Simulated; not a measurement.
# Ag4Pb2Au4, a composed functional: a self-consistent calculation at fixed positions

Program: an electronic-structure code (development build), plane waves with its own PAW datasets. The cell is a known structure type with other elements put in, at an estimated volume. It was generated, and needn't be a real material.

## Input

Lengths are in Å, energies in eV and positions fractional. Keys for the starting density, mixing and convergence are left out.

```yaml
crystal:
  lattice:
    - [4.776147, 4.815007, 0.0]
    - [4.776147, -4.815007, 0.0]
    - [4.731595, 0.0, -5.141777]
  atoms:
    - { symbol: Ag, position: [0.0, 0.0, 0.0] }
    - { symbol: Ag, position: [0.0, 0.0, 0.5] }
    - { symbol: Pb, position: [0.3725, 0.6275, 0.75] }
    - { symbol: Pb, position: [0.6275, 0.3725, 0.25] }
    - { symbol: Au, position: [0.3541, 0.9875, 0.7899] }
    - { symbol: Au, position: [0.0125, 0.6459, 0.7101] }
    - { symbol: Au, position: [0.6459, 0.0125, 0.2101] }
    - { symbol: Au, position: [0.9875, 0.3541, 0.2899] }
    - { symbol: Ag, position: [0.5, 0.0, 0.0] }
    - { symbol: Ag, position: [0.0, 0.5, 0.5] }
kpoints:
  mp_grid: { grid: [2, 2, 2], shift: [0, 0, 0] }
magnetization:
  spin_polarized: false
scf:
  occupations: { method: fermi_dirac }
hamiltonian:
  pseudopotentials: { kind: paw }
  xc: { exchange: pbe, correlation: pbe, exx: { coeff: 0.352 } }
basis:
  ecutwfc: 420
```

## Result

The hybrid ran on the mesh above. Its free energy and density were then corrected to a 3×3×4 mesh, by adding the change that a PBE run showed between the two meshes.

- Free energy: -106771.1161 eV per cell, -10677.1116 eV per atom (its zero depends on the PAW datasets)
- Valence electrons: 180
- k-points at the start of the run: 6
- Spin: not polarised

Electrons near each atom are the smooth valence density's integral over a sphere (radii in Å: Ag 1.40, Pb 1.40, Au 1.40). The spheres may overlap, only waves up to 11 Å⁻¹ are summed, and the values aren't ionic charges.

| Atom | Electrons |
|---|---|
| Ag 1 | 18.84 |
| Ag 2 | 18.84 |
| Pb 3 | 12.09 |
| Pb 4 | 12.09 |
| Au 5 | 18.59 |
| Au 6 | 18.59 |
| Au 7 | 18.59 |
| Au 8 | 18.59 |
| Ag 9 | 18.88 |
| Ag 10 | 18.88 |

Long-wave Fourier components of the smooth valence density, as its integral over the cell times exp(-iG·r), in electrons:

| h k l | d, Å | Re | Im |
|---|---|---|---|
| 0 1 0 | 5.678 | 30.5 | 0.00 |
| 1 0 0 | 5.678 | 30.5 | 0.00 |
| 0 1 1 | 5.646 | 2.57 | 0.00 |
| 1 0 1 | 5.646 | -2.57 | 0.00 |
| 1 -1 0 | 4.815 | -42.3 | 0.00 |
| 1 -1 1 | 3.515 | 21.0 | 0.00 |
| 1 -1 -1 | 3.515 | -21.0 | 0.00 |
| 1 1 0 | 3.514 | -11.6 | 0.00 |
| 1 1 2 | 3.484 | 29.3 | 0.00 |
| 0 2 1 | 3.391 | 45.0 | 0.00 |
| 2 0 1 | 3.391 | -45.0 | 0.00 |
| 0 1 -1 | 3.067 | 66.4 | 0.00 |
| 1 0 -1 | 3.067 | -66.4 | 0.00 |
| 0 1 2 | 3.052 | 36.3 | 0.00 |

This state isn't known to be the ground state.
